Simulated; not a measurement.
# Bi2O4BrEr, PBE: a self-consistent calculation at fixed positions

Program: an electronic-structure code (development build), plane waves with its own PAW datasets. The cell is strained, with displaced atoms. It was generated, and needn't be a real material.

## Input

Lengths are in Å, energies in eV and positions fractional. Keys for the starting density, mixing and convergence are left out.

```yaml
crystal:
  lattice:
    - [3.901499, -0.077573, 0.035439]
    - [-0.077573, 3.923389, -0.017098]
    - [0.083937, -0.040498, 9.071225]
  atoms:
    - { symbol: Bi, position: [0.484388, 0.490968, 0.731849] }
    - { symbol: Bi, position: [0.482154, 0.482747, 0.287244] }
    - { symbol: O, position: [0.483715, 0.963434, 0.862724] }
    - { symbol: O, position: [0.038647, 0.537095, 0.855447] }
    - { symbol: O, position: [0.492646, 0.992149, 0.159259] }
    - { symbol: O, position: [0.984804, 0.517337, 0.150147] }
    - { symbol: Br, position: [0.984319, 0.987266, 0.511834] }
    - { symbol: Er, position: [0.990394, 0.001448, 0.98089] }
kpoints:
  mp_grid: { grid: [5, 5, 2], shift: [0.0, 0.5, 0.0] }
magnetization:
  spin_polarized: false
scf:
  occupations: { method: fermi_dirac }
  lower_state_search: "off"
hamiltonian:
  pseudopotentials: { kind: paw }
  xc: pbe
basis:
  ecutwfc: 420
```

## Result

- Free energy: -41935.4660 eV per cell, -5241.9333 eV per atom (its zero depends on the PAW datasets)
- Energy extrapolated to zero smearing: -41935.1692 eV per cell
- Valence electrons: 83
- k-points at the start of the run: 26
- Spin: not polarised

Electrons near each atom are the smooth valence density's integral over a sphere (radii in Å: Bi 1.40, O 0.95, Br 1.40, Er 1.40). The spheres may overlap, only waves up to 11 Å⁻¹ are summed, and the values aren't ionic charges.

| Atom | Electrons |
|---|---|
| Bi 1 | 12.77 |
| Bi 2 | 12.66 |
| O 3 | 5.72 |
| O 4 | 5.75 |
| O 5 | 5.60 |
| O 6 | 5.59 |
| Br 7 | 6.08 |
| Er 8 | 20.09 |

Long-wave Fourier components of the smooth valence density, as its integral over the cell times exp(-iG·r), in electrons:

| h k l | d, Å | Re | Im |
|---|---|---|---|
| 0 0 1 | 9.070 | 23.5 | 2.55 |
| 0 0 2 | 4.535 | -4.22 | 6.40 |
| 0 1 0 | 3.921 | 1.44 | 1.73 |
| 1 0 0 | 3.899 | 1.26 | -2.11 |
| 0 1 -1 | 3.610 | 17.0 | 0.09 |
| 1 0 1 | 3.606 | 16.7 | 2.24 |
| 0 1 1 | 3.588 | 13.9 | 3.40 |
| 1 0 -1 | 3.559 | 14.1 | -2.20 |
| 0 0 3 | 3.023 | 1.78 | 6.59 |
| 1 0 2 | 2.983 | 33.2 | 3.79 |
| 0 1 -2 | 2.978 | 32.2 | -0.90 |
| 0 1 2 | 2.954 | 29.9 | 2.13 |
| 1 0 -2 | 2.930 | 29.0 | 1.93 |
| 1 -1 0 | 2.821 | 13.8 | 1.04 |

This state isn't known to be the ground state.
